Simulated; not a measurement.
# Al2Te6, a composed functional: a self-consistent calculation at fixed positions

Program: an electronic-structure code (development build), plane waves with its own PAW datasets. The cell is a known structure type with other elements put in, at an estimated volume. It was generated, and needn't be a real material.

## Input

Lengths are in Å, energies in eV and positions fractional. Keys for the starting density, mixing and convergence are left out.

```yaml
crystal:
  lattice:
    - [6.175391, 0.0, 0.0]
    - [0.0, 6.175391, 0.0]
    - [0.0, 0.0, 6.175391]
  atoms:
    - { symbol: Al, position: [0.0, 0.0, 0.0] }
    - { symbol: Al, position: [0.5, 0.5, 0.5] }
    - { symbol: Te, position: [0.25, 0.0, 0.5] }
    - { symbol: Te, position: [0.5, 0.75, 0.0] }
    - { symbol: Te, position: [0.75, 0.0, 0.5] }
    - { symbol: Te, position: [0.5, 0.25, 0.0] }
    - { symbol: Te, position: [0.0, 0.5, 0.75] }
    - { symbol: Te, position: [0.0, 0.5, 0.25] }
kpoints:
  mp_grid: { grid: [2, 2, 2], shift: [0, 0, 0] }
magnetization:
  spin_polarized: false
scf:
  occupations: { method: fermi_dirac }
hamiltonian:
  pseudopotentials: { kind: paw }
  xc: { exchange: pbe, correlation: pbe, exx: { coeff: 0.371 } }
basis:
  ecutwfc: 420
```

## Result

The hybrid ran on the mesh above. Its free energy and density were then corrected to a 3×3×3 mesh, by adding the change that a PBE run showed between the two meshes.

- Free energy: -42983.3629 eV per cell, -5372.9204 eV per atom (its zero depends on the PAW datasets)
- Valence electrons: 102
- k-points at the start of the run: 4
- Spin: not polarised

Electrons near each atom are the smooth valence density's integral over a sphere (radii in Å: Al 1.40, Te 1.40). The spheres may overlap, only waves up to 11 Å⁻¹ are summed, and the values aren't ionic charges.

| Atom | Electrons |
|---|---|
| Al 1 | 1.49 |
| Al 2 | 1.49 |
| Te 3 | 13.88 |
| Te 4 | 13.88 |
| Te 5 | 13.88 |
| Te 6 | 13.88 |
| Te 7 | 13.88 |
| Te 8 | 13.88 |

Long-wave Fourier components of the smooth valence density, as its integral over the cell times exp(-iG·r), in electrons:

| h k l | d, Å | Re | Im |
|---|---|---|---|
| 0 1 1 | 4.367 | -21.7 | 0.00 |
| 0 1 -1 | 4.367 | -21.7 | 0.00 |
| 1 0 1 | 4.367 | -21.7 | 0.00 |
| 1 0 -1 | 4.367 | -21.7 | 0.00 |
| 1 1 0 | 4.367 | -21.7 | 0.00 |
| 1 -1 0 | 4.367 | -21.7 | 0.00 |
| 0 0 2 | 3.088 | 19.9 | 0.00 |
| 0 2 0 | 3.088 | 19.9 | 0.00 |
| 2 0 0 | 3.088 | 19.9 | 0.00 |
| 0 1 2 | 2.762 | 34.5 | 0.00 |
| 0 1 -2 | 2.762 | 34.5 | 0.00 |
| 0 2 1 | 2.762 | -34.5 | 0.00 |
| 0 2 -1 | 2.762 | -34.5 | 0.00 |
| 1 0 2 | 2.762 | -34.5 | 0.00 |

This state isn't known to be the ground state.
